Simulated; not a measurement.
# Mg2Fe4O8Ge, PBE: a self-consistent calculation at fixed positions

Program: an electronic-structure code (development build), plane waves with its own PAW datasets. The cell is a crystal's, with a point defect. It was generated, and needn't be a real material.

## Input

Lengths are in Å, energies in eV and positions fractional. Keys for the starting density, mixing and convergence are left out.

```yaml
crystal:
  lattice:
    - [0.008965, 4.482033, 4.357205]
    - [4.280681, 0.076971, 4.289199]
    - [4.353537, 4.486882, 0.004116]
  atoms:
    - { symbol: Mg, position: [0.016606, 0.996917, 0.997505] }
    - { symbol: Mg, position: [0.259958, 0.251565, 0.2541] }
    - { symbol: Fe, position: [0.615842, 0.627202, 0.647087], spin: 4.0 }
    - { symbol: Fe, position: [0.139482, 0.623257, 0.615158], spin: 4.0 }
    - { symbol: Fe, position: [0.652352, 0.622394, 0.120893], spin: 4.0 }
    - { symbol: Fe, position: [0.611169, 0.145611, 0.624229], spin: 4.0 }
    - { symbol: O, position: [0.357139, 0.378138, 0.378192] }
    - { symbol: O, position: [0.3927, 0.87656, 0.859548] }
    - { symbol: O, position: [0.358556, 0.40339, 0.862576] }
    - { symbol: O, position: [0.881145, 0.378988, 0.858071] }
    - { symbol: O, position: [0.879528, 0.379562, 0.372712] }
    - { symbol: O, position: [0.870862, 0.858994, 0.887998] }
    - { symbol: O, position: [0.367954, 0.868514, 0.384228] }
    - { symbol: O, position: [0.87756, 0.906107, 0.364271] }
    - { symbol: Ge, position: [0.945613, 0.128307, 0.289921] }
kpoints:
  mp_grid: { grid: [4, 4, 4], shift: [0.0, 0.0, 0.5] }
magnetization:
  spin_polarized: true
scf:
  occupations: { method: fermi_dirac, width: 0.0124 }
hamiltonian:
  pseudopotentials: { kind: paw }
  xc: pbe
total_charge: 1
basis:
  ecutwfc: 420
```

## Result

- Free energy: -30604.0652 eV per cell, -2040.2710 eV per atom (its zero depends on the PAW datasets)
- Energy extrapolated to zero smearing: -30604.0638 eV per cell
- Valence electrons: 145
- k-points at the start of the run: 32
- Spin: collinear
- Total spin moment of the cell: about 17.1 μB

Electrons near each atom are the smooth valence density's integral over a sphere (radii in Å: Mg 1.40, Fe 1.40, O 0.95, Ge 1.40). The spheres may overlap, only waves up to 11 Å⁻¹ are summed, and the values aren't ionic charges. The spin moments are the program's own, from other spheres that don't overlap.

| Atom | Electrons | Spin moment, μB |
|---|---|---|
| Mg 1 | 10.45 | 0.01 |
| Mg 2 | 10.51 | 0.01 |
| Fe 3 | 15.22 | 3.50 |
| Fe 4 | 15.35 | 3.67 |
| Fe 5 | 15.32 | 3.53 |
| Fe 6 | 15.69 | 3.21 |
| O 7 | 5.65 | 0.30 |
| O 8 | 5.64 | 0.31 |
| O 9 | 5.62 | 0.36 |
| O 10 | 5.62 | 0.21 |
| O 11 | 5.87 | 0.06 |
| O 12 | 5.62 | 0.34 |
| O 13 | 5.63 | 0.24 |
| O 14 | 6.24 | 0.04 |
| Ge 15 | 16.63 | -0.02 |

Long-wave Fourier components of the smooth valence density, as its integral over the cell times exp(-iG·r), in electrons:

| h k l | d, Å | Re | Im |
|---|---|---|---|
| 1 1 1 | 5.066 | -19.2 | -20.0 |
| 0 0 1 | 5.062 | -13.7 | 1.34 |
| 1 0 0 | 5.054 | -0.19 | 12.4 |
| 0 1 0 | 4.949 | -4.98 | 1.82 |
| 1 0 1 | 4.445 | 4.12 | -11.2 |
| 1 1 0 | 4.320 | 9.72 | -5.09 |
| 0 1 1 | 4.312 | -10.9 | -4.63 |
| 1 1 2 | 3.124 | 9.06 | 11.4 |
| 2 1 1 | 3.124 | 10.3 | -12.9 |
| 1 0 -1 | 3.075 | 9.11 | 16.3 |
| 0 1 -1 | 3.073 | 19.7 | 13.5 |
| 1 -1 0 | 3.066 | 18.0 | 7.85 |
| 1 2 1 | 3.029 | 4.21 | -3.89 |
| 2 1 2 | 2.688 | 6.69 | -19.6 |

This state isn't known to be the ground state.
